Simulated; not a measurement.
# BiN2Th2, BLYP: a self-consistent calculation at fixed positions

Program: an electronic-structure code (development build), plane waves with its own PAW datasets. The cell is strained, with displaced atoms. It was generated, and needn't be a real material.

## Input

Lengths are in Å, energies in eV and positions fractional. Keys for the starting density, mixing and convergence are left out.

```yaml
crystal:
  lattice:
    - [-0.024717, 4.115885, 0.054104]
    - [4.104888, -0.024717, 0.006828]
    - [2.028674, 1.955168, -6.842813]
  atoms:
    - { symbol: Bi, position: [0.019048, 0.996793, 0.992626] }
    - { symbol: "N", position: [0.240707, 0.746479, 0.495638] }
    - { symbol: "N", position: [0.780074, 0.237552, 0.497845] }
    - { symbol: Th, position: [0.351511, 0.324532, 0.308324] }
    - { symbol: Th, position: [0.687462, 0.647386, 0.690595] }
kpoints:
  mp_grid: { grid: [5, 5, 3], shift: [0.0, 0.0, 0.0] }
magnetization:
  spin_polarized: false
scf:
  occupations: { method: fermi_dirac }
  lower_state_search: "off"
hamiltonian:
  pseudopotentials: { kind: paw }
  xc: blyp
basis:
  ecutwfc: 420
```

## Result

- Free energy: -39734.0963 eV per cell, -7946.8193 eV per atom (its zero depends on the PAW datasets)
- Energy extrapolated to zero smearing: -39734.0621 eV per cell
- Valence electrons: 49
- k-points at the start of the run: 38
- Spin: not polarised

Electrons near each atom are the smooth valence density's integral over a sphere (radii in Å: Bi 1.40, N 1.02, Th 1.40). The spheres may overlap, only waves up to 11 Å⁻¹ are summed, and the values aren't ionic charges.

| Atom | Electrons |
|---|---|
| Bi 1 | 12.99 |
| N 2 | 4.89 |
| N 3 | 4.88 |
| Th 4 | 8.59 |
| Th 5 | 8.59 |

Long-wave Fourier components of the smooth valence density, as the integral over the cell of the density times exp(-iG·r), in electrons:

| h k l | d, Å | Re | Im |
|---|---|---|---|
| 0 0 1 | 6.872 | -3.34 | 0.39 |
| 1 0 0 | 3.970 | 5.37 | -0.57 |
| 0 1 0 | 3.937 | 4.20 | -0.34 |
| 0 1 1 | 3.929 | 2.89 | 0.01 |
| 1 0 1 | 3.913 | 1.61 | 0.19 |
| 0 0 2 | 3.436 | 9.62 | 1.11 |
| 1 0 -1 | 3.102 | 15.4 | -2.31 |
| 0 1 -1 | 3.062 | 15.7 | 0.45 |
| 0 1 2 | 3.052 | 15.8 | 1.65 |
| 1 0 2 | 3.022 | 16.4 | -1.10 |
| 1 -1 0 | 2.924 | 7.95 | -1.82 |
| 1 1 1 | 2.889 | 7.80 | -0.66 |
| 1 -1 -1 | 2.706 | 10.8 | -1.62 |
| 1 1 0 | 2.683 | 10.3 | -0.68 |

This state isn't known to be the ground state.
